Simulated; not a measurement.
# Si, PBEsol: a self-consistent calculation at fixed positions

Program: an electronic-structure code (development build), plane waves with its own PAW datasets. The system is an isolated atom, molecule or cluster in a periodic box.

## Input

Lengths are in Å, energies in eV and positions fractional. Keys for the starting density, mixing and convergence are left out.

```yaml
crystal:
  lattice:
    - [10.054252, 0.0, 0.0]
    - [0.0, 10.054252, 0.0]
    - [0.0, 0.0, 10.054252]
  atoms:
    - { symbol: Si, position: [0.5, 0.5, 0.5], spin: 2.0 }
kpoints:
  mp_grid: { grid: [1, 1, 1], shift: [0.0, 0.0, 0.0] }
magnetization:
  spin_polarized: true
scf:
  occupations: { method: fermi_dirac }
hamiltonian:
  pseudopotentials: { kind: paw }
  xc: pbesol
basis:
  ecutwfc: 420
```

## Result

- Free energy: -616.7147 eV per cell, -616.7147 eV per atom (its zero depends on the PAW datasets)
- Energy extrapolated to zero smearing: -616.6193 eV per cell
- Valence electrons: 4
- k-points at the start of the run: 1
- Spin: collinear
- Total spin moment of the cell: about 2.0 μB

Electrons near each atom are the smooth valence density's integral over a sphere (radii in Å: Si 1.40). The spheres may overlap, only waves up to 11 Å⁻¹ are summed, and the values aren't ionic charges. The spin moments are the program's own, from other spheres that don't overlap.

| Atom | Electrons | Spin moment, μB |
|---|---|---|
| Si 1 | 2.56 | 2.00 |

Long-wave Fourier components of the smooth valence density, as its integral over the cell times exp(-iG·r), in electrons:

| h k l | d, Å | Re | Im |
|---|---|---|---|
| 0 0 1 | 10.054 | -3.51 | 0.00 |
| 0 1 0 | 10.054 | -3.51 | 0.00 |
| 1 0 0 | 10.054 | -3.51 | 0.00 |
| 0 1 1 | 7.109 | 3.09 | 0.00 |
| 0 1 -1 | 7.109 | 3.09 | 0.00 |
| 1 0 1 | 7.109 | 3.09 | 0.00 |
| 1 0 -1 | 7.109 | 3.09 | 0.00 |
| 1 1 0 | 7.109 | 3.09 | 0.00 |
| 1 -1 0 | 7.109 | 3.09 | 0.00 |
| 1 1 1 | 5.805 | -2.72 | 0.00 |
| 1 1 -1 | 5.805 | -2.72 | 0.00 |
| 1 -1 1 | 5.805 | -2.72 | 0.00 |
| 1 -1 -1 | 5.805 | -2.72 | 0.00 |
| 0 0 2 | 5.027 | 2.40 | 0.00 |

This state isn't known to be the ground state.
